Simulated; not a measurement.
# GaGe, r2SCAN with spin-orbit coupling: a self-consistent calculation at fixed positions

Program: an electronic-structure code (development build), plane waves with its own PAW datasets. The cell is a known structure type with other elements put in, then strained and with its atoms displaced. It was generated, and needn't be a real material.

## Input

Lengths are in Å, energies in eV and positions fractional. Keys for the starting density, mixing and convergence are left out.

```yaml
crystal:
  lattice:
    - [0.030915, 2.725116, 2.692537]
    - [2.614736, 0.005573, 2.717878]
    - [2.650396, 2.786118, -0.030087]
  atoms:
    - { symbol: Ga, position: [0.930291, 0.112584, 0.957345] }
    - { symbol: Ge, position: [0.171464, 0.194568, 0.304158] }
kpoints:
  mp_grid: { grid: [6, 6, 6], shift: [0.5, 0.0, 0.0] }
magnetization:
  noncollinear: true
  spin_orbit: true
scf:
  occupations: { method: cold, width: 0.0238 }
hamiltonian:
  pseudopotentials: { kind: paw_fr }
  xc: r2scan
basis:
  ecutwfc: 500
```

## Result

- Free energy: -8086.5683 eV per cell, -4043.2841 eV per atom (its zero depends on the PAW datasets)
- Energy extrapolated to zero smearing: -8086.5683 eV per cell
- Valence electrons: 27
- k-points at the start of the run: 108
- Spin: spinor wavefunctions, with every site's spin moment under 0.01 μB

Electrons near each atom are the smooth valence density's integral over a sphere (radii in Å: Ga 1.40, Ge 1.40). The spheres may overlap, only waves up to 11 Å⁻¹ are summed, and the values aren't ionic charges.

| Atom | Electrons |
|---|---|
| Ga 1 | 12.64 |
| Ge 2 | 13.45 |

Long-wave Fourier components of the smooth valence density, as its integral over the cell times exp(-iG·r), in electrons:

| h k l | d, Å | Re | Im |
|---|---|---|---|
| 0 0 1 | 3.160 | 5.67 | -6.92 |
| 1 1 1 | 3.115 | 4.51 | 8.66 |
| 0 1 0 | 3.104 | 10.5 | -15.4 |
| 1 0 0 | 3.067 | 13.0 | -4.75 |
| 1 0 1 | 2.752 | -2.51 | 4.21 |
| 1 1 0 | 2.720 | 2.20 | -9.11 |
| 0 1 1 | 2.616 | -1.31 | -3.64 |
| 0 1 -1 | 1.954 | 9.36 | -1.09 |
| 1 1 2 | 1.920 | 13.2 | 2.85 |
| 2 1 1 | 1.915 | 9.81 | 8.65 |
| 1 0 -1 | 1.887 | 11.1 | 6.20 |
| 1 2 1 | 1.884 | 9.65 | 0.92 |
| 1 -1 0 | 1.873 | 9.67 | 7.07 |
| 1 0 2 | 1.671 | 4.46 | 10.9 |

This state isn't known to be the ground state.
